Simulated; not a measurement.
# NiOClH2, r2SCAN: a self-consistent calculation at fixed positions

Program: an electronic-structure code (development build), plane waves with its own PAW datasets. The cell is a crystal's, with a point defect. It was generated, and needn't be a real material.

## Input

Lengths are in Å, energies in eV and positions fractional. Keys for the starting density, mixing and convergence are left out.

```yaml
crystal:
  lattice:
    - [3.647678, -0.018496, -0.02071]
    - [-1.839857, 3.087509, 0.103078]
    - [-0.030507, 0.157718, 5.025505]
  atoms:
    - { symbol: Ni, position: [0.006945, 0.00651, 0.998084] }
    - { symbol: O, position: [0.331227, 0.657333, 0.189137] }
    - { symbol: Cl, position: [0.657896, 0.349899, 0.779365] }
    - { symbol: H, position: [0.311626, 0.662829, 0.466398] }
    - { symbol: H, position: [0.684828, 0.362041, 0.541212] }
kpoints:
  mp_grid: { grid: [6, 6, 4], shift: [0.0, 0.5, 0.0] }
magnetization:
  spin_polarized: false
scf:
  occupations: { method: gaussian, width: 0.0235 }
  lower_state_search: "off"
hamiltonian:
  pseudopotentials: { kind: paw }
  xc: r2scan
basis:
  ecutwfc: 500
```

## Result

- Free energy: -7525.1620 eV per cell, -1505.0324 eV per atom (its zero depends on the PAW datasets)
- Energy extrapolated to zero smearing: -7525.1598 eV per cell
- Valence electrons: 33
- k-points at the start of the run: 72
- Spin: not polarised

Electrons near each atom are the smooth valence density's integral over a sphere (radii in Å: Ni 1.38, O 0.95, Cl 1.28, H 0.66). The spheres may overlap, only waves up to 11 Å⁻¹ are summed, and the values aren't ionic charges.

| Atom | Electrons |
|---|---|
| Ni 1 | 17.40 |
| O 2 | 5.47 |
| Cl 3 | 6.59 |
| H 4 | 0.52 |
| H 5 | 0.89 |

Long-wave Fourier components of the smooth valence density, as its integral over the cell times exp(-iG·r), in electrons:

| h k l | d, Å | Re | Im |
|---|---|---|---|
| 0 0 1 | 5.018 | 17.6 | 0.39 |
| 1 -1 0 | 3.150 | 9.95 | 0.58 |
| 1 0 0 | 3.123 | 9.25 | -1.57 |
| 0 1 0 | 3.074 | 8.59 | 0.38 |
| 1 -1 -1 | 2.719 | 6.24 | -0.02 |
| 0 1 1 | 2.696 | 18.1 | 0.88 |
| 1 0 1 | 2.678 | 6.33 | -1.01 |
| 1 0 -1 | 2.627 | 17.9 | -1.98 |
| 1 -1 1 | 2.620 | 18.4 | 1.82 |
| 0 1 -1 | 2.552 | 6.67 | -0.30 |
| 0 0 2 | 2.509 | 7.85 | -1.49 |
| 0 1 2 | 2.005 | 14.1 | 0.13 |
| 1 -1 -2 | 2.003 | 9.85 | -1.78 |
| 1 0 2 | 1.977 | 10.2 | 1.34 |

This state isn't known to be the ground state.
